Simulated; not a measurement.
# LiCd2, PBE: a self-consistent calculation at fixed positions

Program: an electronic-structure code (development build), plane waves with its own PAW datasets. The cell is a known structure type with other elements put in, at an estimated volume. It was generated, and needn't be a real material.

## Input

Lengths are in Å, energies in eV and positions fractional. Keys for the starting density, mixing and convergence are left out.

```yaml
crystal:
  lattice:
    - [3.476162, 0.0, 0.0]
    - [-1.738081, 3.010445, 0.0]
    - [0.0, 0.0, 5.742693]
  atoms:
    - { symbol: Li, position: [0.0, 0.0, 0.0] }
    - { symbol: Cd, position: [0.3333, 0.6667, 0.75763] }
    - { symbol: Cd, position: [0.6667, 0.3333, 0.24237] }
kpoints:
  mp_grid: { grid: [6, 6, 3], shift: [0.0, 0.0, 0.5] }
magnetization:
  spin_polarized: false
scf:
  occupations: { method: fermi_dirac, width: 0.0217 }
  lower_state_search: "off"
hamiltonian:
  pseudopotentials: { kind: paw }
  xc: pbe
basis:
  ecutwfc: 420
```

## Result

- Free energy: -16712.6907 eV per cell, -5570.8969 eV per atom (its zero depends on the PAW datasets)
- Energy extrapolated to zero smearing: -16712.6892 eV per cell
- Valence electrons: 43
- k-points at the start of the run: 34
- Spin: not polarised

Electrons near each atom are the smooth valence density's integral over a sphere (radii in Å: Li 1.40, Cd 1.40). The spheres may overlap, only waves up to 11 Å⁻¹ are summed, and the values aren't ionic charges.

| Atom | Electrons |
|---|---|
| Li 1 | 3.39 |
| Cd 2 | 18.74 |
| Cd 3 | 18.74 |

Long-wave Fourier components of the smooth valence density, as its integral over the cell times exp(-iG·r), in electrons:

| h k l | d, Å | Re | Im |
|---|---|---|---|
| 0 0 1 | 5.743 | 4.27 | 0.00 |
| 0 1 0 | 3.010 | -11.6 | 0.00 |
| 1 0 0 | 3.010 | -11.6 | 0.00 |
| 1 -1 0 | 3.010 | -11.6 | 0.00 |
| 0 0 2 | 2.871 | -24.1 | 0.00 |
| 0 1 1 | 2.666 | -20.2 | 0.00 |
| 0 1 -1 | 2.666 | 22.4 | 0.00 |
| 1 0 1 | 2.666 | 22.4 | 0.00 |
| 1 0 -1 | 2.666 | -20.2 | 0.00 |
| 1 -1 1 | 2.666 | -20.2 | 0.00 |
| 1 -1 -1 | 2.666 | 22.4 | 0.00 |
| 0 1 2 | 2.078 | 9.50 | 0.00 |
| 0 1 -2 | 2.078 | 12.8 | 0.00 |
| 1 0 2 | 2.078 | 12.8 | 0.00 |

This state isn't known to be the ground state.
